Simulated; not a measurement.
# RbKSe2F6AgSn, PBE: a self-consistent calculation at fixed positions

Program: an electronic-structure code (development build), plane waves with its own PAW datasets. The cell is a stack of two films. It was generated, and needn't be a real material.

## Input

Lengths are in Å, energies in eV and positions fractional. Keys for the starting density, mixing and convergence are left out.

```yaml
crystal:
  lattice:
    - [4.827017, 0.005216, 0.068071]
    - [-2.357527, -4.129083, 0.015203]
    - [0.187446, -0.153629, 13.279366]
  atoms:
    - { symbol: Rb, position: [0.569319, 0.78053, 0.175866] }
    - { symbol: K, position: [0.236862, 0.111484, 0.423725] }
    - { symbol: Se, position: [0.903538, 0.446383, 0.286034] }
    - { symbol: Se, position: [0.238386, 0.116254, 0.070743] }
    - { symbol: F, position: [0.373831, 0.568917, 0.786227] }
    - { symbol: F, position: [0.940034, 0.190882, 0.580824] }
    - { symbol: F, position: [0.963982, 0.88228, 0.782225] }
    - { symbol: F, position: [0.350845, 0.855794, 0.588705] }
    - { symbol: F, position: [0.645715, 0.169395, 0.792892] }
    - { symbol: F, position: [0.66509, 0.573823, 0.583162] }
    - { symbol: Ag, position: [0.344909, 0.217712, 0.911543] }
    - { symbol: Sn, position: [0.659387, 0.881866, 0.683344] }
kpoints:
  mp_grid: { grid: [4, 4, 2], shift: [0.5, 0.0, 0.0] }
magnetization:
  spin_polarized: false
scf:
  occupations: { method: fermi_dirac, width: 0.0367 }
hamiltonian:
  pseudopotentials: { kind: paw }
  xc: pbe
basis:
  ecutwfc: 420
```

## Result

- Free energy: -34207.6503 eV per cell, -2850.6375 eV per atom (its zero depends on the PAW datasets)
- Energy extrapolated to zero smearing: -34207.6169 eV per cell
- Valence electrons: 125
- k-points at the start of the run: 16
- Spin: not polarised

Electrons near each atom are the smooth valence density's integral over a sphere (radii in Å: Rb 1.40, K 1.40, Se 1.40, F 0.96, Ag 1.40, Sn 1.40). The spheres may overlap, only waves up to 11 Å⁻¹ are summed, and the values aren't ionic charges.

| Atom | Electrons |
|---|---|
| Rb 1 | 7.56 |
| K 2 | 7.82 |
| Se 3 | 14.80 |
| Se 4 | 15.11 |
| F 5 | 6.72 |
| F 6 | 6.71 |
| F 7 | 6.69 |
| F 8 | 6.71 |
| F 9 | 6.70 |
| F 10 | 6.67 |
| Ag 11 | 18.06 |
| Sn 12 | 12.93 |

Long-wave Fourier components of the smooth valence density, as its integral over the cell times exp(-iG·r), in electrons:

| h k l | d, Å | Re | Im |
|---|---|---|---|
| 0 0 1 | 13.273 | 3.80 | 19.4 |
| 0 0 2 | 6.636 | -12.5 | -6.76 |
| 0 0 3 | 4.424 | 0.86 | 8.93 |
| 1 0 0 | 4.187 | -10.0 | -8.94 |
| 1 -1 0 | 4.144 | 15.2 | -7.79 |
| 0 1 0 | 4.126 | 16.1 | -16.0 |
| 1 0 1 | 4.035 | -12.3 | -40.0 |
| 1 -1 1 | 3.969 | 5.95 | -3.15 |
| 0 1 1 | 3.966 | 1.43 | -2.32 |
| 1 0 -1 | 3.953 | -5.99 | -3.87 |
| 1 -1 -1 | 3.942 | 26.8 | -27.8 |
| 0 1 -1 | 3.914 | 12.7 | -31.6 |
| 1 0 2 | 3.600 | 6.81 | -24.5 |
| 0 1 2 | 3.541 | 34.0 | -28.8 |

This state isn't known to be the ground state.
